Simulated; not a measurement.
# AuSn, r2SCAN: a self-consistent calculation at fixed positions

Program: an electronic-structure code (development build), plane waves with its own PAW datasets. The cell is a known structure type with other elements put in, at an estimated volume. It was generated, and needn't be a real material.

## Input

Lengths are in Å, energies in eV and positions fractional. Keys for the starting density, mixing and convergence are left out.

```yaml
crystal:
  lattice:
    - [3.516348, 0.0, 0.0]
    - [0.0, 3.516348, 0.0]
    - [0.0, 0.0, 3.516348]
  atoms:
    - { symbol: Au, position: [0.0, 0.0, 0.0] }
    - { symbol: Sn, position: [0.5, 0.5, 0.5] }
kpoints:
  mp_grid: { grid: [5, 5, 5], shift: [0.0, 0.0, 0.0] }
magnetization:
  spin_polarized: false
scf:
  occupations: { method: fermi_dirac }
  lower_state_search: "off"
hamiltonian:
  pseudopotentials: { kind: paw }
  xc: r2scan
basis:
  ecutwfc: 500
```

## Result

- Free energy: -19201.9208 eV per cell, -9600.9604 eV per atom (its zero depends on the PAW datasets)
- Energy extrapolated to zero smearing: -19201.8950 eV per cell
- Valence electrons: 33
- k-points at the start of the run: 10
- Spin: not polarised

Electrons near each atom are the smooth valence density's integral over a sphere (radii in Å: Au 1.40, Sn 1.40). The spheres may overlap, only waves up to 11 Å⁻¹ are summed, and the values aren't ionic charges.

| Atom | Electrons |
|---|---|
| Au 1 | 17.82 |
| Sn 2 | 12.12 |

Long-wave Fourier components of the smooth valence density, as its integral over the cell times exp(-iG·r), in electrons:

| h k l | d, Å | Re | Im |
|---|---|---|---|
| 0 0 1 | 3.516 | 4.11 | 0.00 |
| 0 1 0 | 3.516 | 4.11 | 0.00 |
| 1 0 0 | 3.516 | 4.11 | 0.00 |
| 0 1 1 | 2.486 | 16.4 | 0.00 |
| 0 1 -1 | 2.486 | 16.4 | 0.00 |
| 1 0 1 | 2.486 | 16.4 | 0.00 |
| 1 0 -1 | 2.486 | 16.4 | 0.00 |
| 1 1 0 | 2.486 | 16.4 | 0.00 |
| 1 -1 0 | 2.486 | 16.4 | 0.00 |
| 1 1 1 | 2.030 | 1.88 | 0.00 |
| 1 1 -1 | 2.030 | 1.88 | 0.00 |
| 1 -1 1 | 2.030 | 1.88 | 0.00 |
| 1 -1 -1 | 2.030 | 1.88 | 0.00 |
| 0 0 2 | 1.758 | 9.86 | 0.00 |

This state isn't known to be the ground state.
